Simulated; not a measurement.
# Ta2Sr2, PBE: a self-consistent calculation at fixed positions

Program: an electronic-structure code (development build), plane waves with its own PAW datasets. The cell is a known structure type with other elements put in, at an estimated volume. It was generated, and needn't be a real material.

## Input

Lengths are in Å, energies in eV and positions fractional. Keys for the starting density, mixing and convergence are left out.

```yaml
crystal:
  lattice:
    - [4.560784, 0.0, 0.0]
    - [2.280392, -5.55783, 0.0]
    - [0.0, 0.0, -4.224496]
  atoms:
    - { symbol: Ta, position: [0.422, 0.156, 0.75] }
    - { symbol: Ta, position: [0.578, 0.844, 0.25] }
    - { symbol: Sr, position: [0.132, 0.736, 0.75] }
    - { symbol: Sr, position: [0.868, 0.264, 0.25] }
kpoints:
  mp_grid: { grid: [4, 3, 4], shift: [0.5, 0.0, 0.0] }
magnetization:
  spin_polarized: false
scf:
  occupations: { method: fermi_dirac }
  lower_state_search: "off"
hamiltonian:
  pseudopotentials: { kind: paw }
  xc: pbe
basis:
  ecutwfc: 420
```

## Result

- Free energy: -26947.8103 eV per cell, -6736.9526 eV per atom (its zero depends on the PAW datasets)
- Energy extrapolated to zero smearing: -26947.7357 eV per cell
- Valence electrons: 46
- k-points at the start of the run: 18
- Spin: not polarised

Electrons near each atom are the smooth valence density's integral over a sphere (radii in Å: Ta 1.40, Sr 1.40). The spheres may overlap, only waves up to 11 Å⁻¹ are summed, and the values aren't ionic charges.

| Atom | Electrons |
|---|---|
| Ta 1 | 11.25 |
| Ta 2 | 11.25 |
| Sr 3 | 8.25 |
| Sr 4 | 8.25 |

Long-wave Fourier components of the smooth valence density, as its integral over the cell times exp(-iG·r), in electrons:

| h k l | d, Å | Re | Im |
|---|---|---|---|
| 0 1 0 | 5.558 | 10.5 | 0.00 |
| 1 0 0 | 4.219 | -7.19 | 0.00 |
| 1 1 0 | 4.219 | -7.19 | 0.00 |
| 0 1 1 | 3.363 | 1.65 | 0.00 |
| 0 1 -1 | 3.363 | -1.65 | 0.00 |
| 1 0 1 | 2.985 | 12.8 | 0.00 |
| 1 0 -1 | 2.985 | -12.8 | 0.00 |
| 1 1 1 | 2.985 | -12.8 | 0.00 |
| 1 1 -1 | 2.985 | 12.8 | 0.00 |
| 1 2 0 | 2.876 | -8.42 | 0.00 |
| 1 -1 0 | 2.876 | -8.42 | 0.00 |
| 0 2 0 | 2.779 | -12.4 | 0.00 |
| 1 2 1 | 2.377 | -13.4 | 0.00 |
| 1 2 -1 | 2.377 | 13.4 | 0.00 |

This state isn't known to be the ground state.
